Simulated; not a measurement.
# TbCo2Ge2, RPBE +U: a self-consistent calculation at fixed positions

Program: an electronic-structure code (development build), plane waves with its own PAW datasets. The cell is a crystal's, with a point defect. It was generated, and needn't be a real material.

## Input

Lengths are in Å, energies in eV and positions fractional. Keys for the starting density, mixing and convergence are left out.

```yaml
crystal:
  lattice:
    - [0.015492, 4.051252, -0.002266]
    - [4.050944, 0.015492, -0.006772]
    - [2.041815, 2.036248, -5.153446]
  atoms:
    - { symbol: Tb, position: [0.015239, 0.019259, 0.997626], spin: 6, spin_axis: [0.34576, 0.34481, -0.87267] }
    - { symbol: Co, position: [0.345459, 0.366303, 0.24099], spin: -3, spin_axis: [0.34576, 0.34481, -0.87267] }
    - { symbol: Ge, position: [0.625506, 0.623801, 0.762766] }
    - { symbol: Ge, position: [0.742873, 0.231973, 0.518312] }
    - { symbol: Co, position: [0.259833, 0.774453, 0.505227], spin: 3, spin_axis: [0.34576, 0.34481, -0.87267] }
kpoints:
  mp_grid: { grid: [5, 5, 4], shift: [0.0, 0.5, 0.5] }
magnetization:
  noncollinear: true
  spin_orbit: false
scf:
  occupations: { method: fermi_dirac }
hamiltonian:
  pseudopotentials: { kind: paw }
  xc: rpbe
  hubbard:
    sites:
      - { species: Co, l: d, u_eff: 4.5 }
      - { species: Tb, l: f, u_eff: 3.25 }
    projectors: all-electron-ortho-atomic
basis:
  ecutwfc: 420
```

## Result

- Free energy: -28814.5044 eV per cell, -5762.9009 eV per atom (its zero depends on the PAW datasets)
- Energy extrapolated to zero smearing: -28814.4793 eV per cell
- Valence electrons: 81
- k-points at the start of the run: 100
- Spin: spinor wavefunctions
- Total spin moment of the cell: about (2.1, 2.1, -5.4) μB

Electrons near each atom are the smooth valence density's integral over a sphere (radii in Å: Tb 1.40, Co 1.39, Ge 1.40). The spheres may overlap, only waves up to 11 Å⁻¹ are summed, and the values aren't ionic charges. The spin moments are the program's own, under a smooth weight round each atom that overlaps its neighbours', so an atom can show some of a neighbour's spin and they needn't add up to the total.

| Atom | Electrons | Spin moment (x, y, z), μB |
|---|---|---|
| Tb 1 | 16.70 | 2.01, 2.00, -5.07 |
| Co 2 | 16.74 | -0.59, -0.59, 1.50 |
| Ge 3 | 13.40 | 0.01, 0.01, -0.01 |
| Ge 4 | 13.30 | -0.01, -0.01, 0.03 |
| Co 5 | 16.65 | 0.61, 0.61, -1.54 |

Eigenvalues of the Hubbard occupation matrices (spin and orbital together):

- Tb 1 4f: 0.01 0.01 0.01 0.01 0.02 0.03 0.99 0.99 0.99 1.00 1.00 1.00 1.00 1.00
- Co 2 3d: 0.08 0.09 0.90 0.93 0.94 0.94 0.95 0.96 0.97 0.97
- Co 5 3d: 0.07 0.07 0.90 0.93 0.94 0.95 0.95 0.96 0.98 0.98

Long-wave Fourier components of the smooth valence density, as its integral over the cell times exp(-iG·r), in electrons:

| h k l | d, Å | Re | Im |
|---|---|---|---|
| 0 0 1 | 5.149 | -9.78 | -1.04 |
| 0 1 1 | 3.774 | -8.36 | -2.68 |
| 1 0 1 | 3.771 | -6.36 | 2.12 |
| 1 0 0 | 3.768 | -3.55 | -8.16 |
| 0 1 0 | 3.765 | -0.38 | -1.40 |
| 1 1 1 | 2.876 | 10.6 | 3.32 |
| 1 -1 0 | 2.854 | 10.9 | 1.31 |
| 0 1 2 | 2.623 | 23.7 | 3.91 |
| 1 0 2 | 2.620 | 20.9 | -0.34 |
| 1 0 -1 | 2.618 | 26.9 | 1.35 |
| 0 1 -1 | 2.615 | 20.6 | -5.69 |
| 0 0 2 | 2.575 | 9.92 | -2.36 |
| 1 1 2 | 2.514 | 34.5 | -7.69 |
| 1 1 0 | 2.507 | 26.5 | -0.82 |

This state isn't known to be the ground state. An open f shell has many self-consistent states, and a run often ends in a higher one.
